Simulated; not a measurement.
# AuSm2Si4Al6, a composed functional: a self-consistent calculation at fixed positions

Program: an electronic-structure code (development build), plane waves with its own PAW datasets. The cell is a known structure type with other elements put in, at an estimated volume. It was generated, and needn't be a real material.

## Input

Lengths are in Å, energies in eV and positions fractional. Keys for the starting density, mixing and convergence are left out.

```yaml
crystal:
  lattice:
    - [4.232838, 0.0, 0.0]
    - [-2.116419, 3.665745, 0.0]
    - [-2.116419, 1.221915, 17.098366]
  atoms:
    - { symbol: Au, position: [0.0, 0.0, 0.0] }
    - { symbol: Sm, position: [0.43407, 0.56593, 0.30231] }
    - { symbol: Sm, position: [0.56593, 0.43407, 0.69769] }
    - { symbol: Si, position: [0.13538, 0.86462, 0.40614] }
    - { symbol: Si, position: [0.86462, 0.13538, 0.59386] }
    - { symbol: Si, position: [0.73343, 0.26657, 0.20019] }
    - { symbol: Si, position: [0.26657, 0.73343, 0.79981] }
    - { symbol: Al, position: [0.81469, 0.18531, 0.44397] }
    - { symbol: Al, position: [0.18531, 0.81469, 0.55603] }
    - { symbol: Al, position: [0.68268, 0.31732, 0.04794] }
    - { symbol: Al, position: [0.31732, 0.68268, 0.95206] }
    - { symbol: Al, position: [0.05126, 0.94874, 0.15378] }
    - { symbol: Al, position: [0.94874, 0.05126, 0.84622] }
kpoints:
  mp_grid: { grid: [5, 5, 1], shift: [0.0, 0.0, 0.0] }
magnetization:
  spin_polarized: false
scf:
  occupations: { method: fermi_dirac }
  lower_state_search: "off"
hamiltonian:
  pseudopotentials: { kind: paw }
  xc:
    exchange: { pbe: { weight: 1.0, kappa: 0.797, mu: 0.2349 } }
    correlation: lda
basis:
  ecutwfc: 420
```

## Result

- Free energy: -35855.1324 eV per cell, -2758.0871 eV per atom (its zero depends on the PAW datasets)
- Energy extrapolated to zero smearing: -35854.7923 eV per cell
- Valence electrons: 85
- k-points at the start of the run: 9
- Spin: not polarised

Electrons near each atom are the smooth valence density's integral over a sphere (radii in Å: Au 1.40, Sm 1.40, Si 1.40, Al 1.40). The spheres may overlap, only waves up to 11 Å⁻¹ are summed, and the values aren't ionic charges.

| Atom | Electrons |
|---|---|
| Au 1 | 18.27 |
| Sm 2 | 13.75 |
| Sm 3 | 13.75 |
| Si 4 | 3.55 |
| Si 5 | 3.55 |
| Si 6 | 3.51 |
| Si 7 | 3.51 |
| Al 8 | 2.17 |
| Al 9 | 2.17 |
| Al 10 | 2.24 |
| Al 11 | 2.24 |
| Al 12 | 2.12 |
| Al 13 | 2.12 |

Long-wave Fourier components of the smooth valence density, as its integral over the cell times exp(-iG·r), in electrons:

| h k l | d, Å | Re | Im |
|---|---|---|---|
| 0 0 1 | 17.098 | 7.90 | 0.00 |
| 0 0 2 | 8.549 | -2.16 | 0.00 |
| 0 0 3 | 5.699 | 31.5 | 0.00 |
| 0 0 4 | 4.275 | 18.3 | 0.00 |
| 1 -1 -1 | 3.656 | -1.29 | 0.00 |
| 0 1 0 | 3.656 | -1.27 | 0.00 |
| 1 0 0 | 3.656 | -1.27 | 0.00 |
| 1 -1 0 | 3.629 | 22.3 | 0.00 |
| 0 1 1 | 3.629 | 22.3 | 0.00 |
| 1 0 -1 | 3.629 | 22.3 | 0.00 |
| 1 -1 -2 | 3.525 | 11.6 | 0.00 |
| 0 1 -1 | 3.525 | 11.6 | 0.00 |
| 1 0 1 | 3.525 | 11.6 | 0.00 |
| 1 -1 1 | 3.452 | 19.4 | 0.00 |

This state isn't known to be the ground state.
